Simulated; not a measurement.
# NaBiCs2Hf6, a composed functional: a self-consistent calculation at fixed positions

Program: an electronic-structure code (development build), plane waves with its own PAW datasets. The cell is a known structure type with other elements put in, at an estimated volume. It was generated, and needn't be a real material.

## Input

Lengths are in Å, energies in eV and positions fractional. Keys for the starting density, mixing and convergence are left out.

```yaml
crystal:
  lattice:
    - [0.0, 5.191905, 5.191905]
    - [5.191905, 0.0, 5.191905]
    - [5.191905, 5.191905, 0.0]
  atoms:
    - { symbol: Na, position: [0.0, 0.0, 0.0] }
    - { symbol: Bi, position: [0.5, 0.5, 0.5] }
    - { symbol: Cs, position: [0.25, 0.25, 0.25] }
    - { symbol: Cs, position: [0.75, 0.75, 0.75] }
    - { symbol: Hf, position: [0.7477, 0.2523, 0.2523] }
    - { symbol: Hf, position: [0.2523, 0.7477, 0.2523] }
    - { symbol: Hf, position: [0.2523, 0.7477, 0.7477] }
    - { symbol: Hf, position: [0.7477, 0.2523, 0.7477] }
    - { symbol: Hf, position: [0.2523, 0.2523, 0.7477] }
    - { symbol: Hf, position: [0.7477, 0.7477, 0.2523] }
kpoints:
  mp_grid: { grid: [3, 3, 3], shift: [0.0, 0.0, 0.0] }
magnetization:
  spin_polarized: false
scf:
  occupations: { method: fermi_dirac }
  lower_state_search: "off"
hamiltonian:
  pseudopotentials: { kind: paw }
  xc: { exchange: r2scan, correlation: pbe }
basis:
  ecutwfc: 500
```

## Result

- Free energy: -119633.6399 eV per cell, -11963.3640 eV per atom (its zero depends on the PAW datasets)
- Energy extrapolated to zero smearing: -119633.4431 eV per cell
- Valence electrons: 198
- k-points at the start of the run: 4
- Spin: not polarised

Electrons near each atom are the smooth valence density's integral over a sphere (radii in Å: Na 1.40, Bi 1.40, Cs 1.40, Hf 1.40). The spheres may overlap, only waves up to 11 Å⁻¹ are summed, and the values aren't ionic charges.

| Atom | Electrons |
|---|---|
| Na 1 | 9.05 |
| Bi 2 | 13.83 |
| Cs 3 | 6.73 |
| Cs 4 | 6.73 |
| Hf 5 | 23.85 |
| Hf 6 | 23.85 |
| Hf 7 | 23.85 |
| Hf 8 | 23.85 |
| Hf 9 | 23.85 |
| Hf 10 | 23.85 |

Long-wave Fourier components of the smooth valence density, as its integral over the cell times exp(-iG·r), in electrons:

| h k l | d, Å | Re | Im |
|---|---|---|---|
| 0 0 1 | 5.995 | -6.28 | 0.00 |
| 0 1 0 | 5.995 | -6.28 | 0.00 |
| 1 0 0 | 5.995 | -6.28 | 0.00 |
| 1 1 1 | 5.995 | -6.28 | 0.00 |
| 0 1 1 | 5.192 | 52.3 | 0.00 |
| 1 0 1 | 5.192 | 52.3 | 0.00 |
| 1 1 0 | 5.192 | 52.3 | 0.00 |
| 0 1 -1 | 3.671 | -13.7 | 0.00 |
| 1 0 -1 | 3.671 | -13.7 | 0.00 |
| 1 1 2 | 3.671 | -13.7 | 0.00 |
| 1 -1 0 | 3.671 | -13.7 | 0.00 |
| 1 2 1 | 3.671 | -13.7 | 0.00 |
| 2 1 1 | 3.671 | -13.7 | 0.00 |
| 0 1 2 | 3.131 | -1.20 | 0.00 |

This state isn't known to be the ground state.
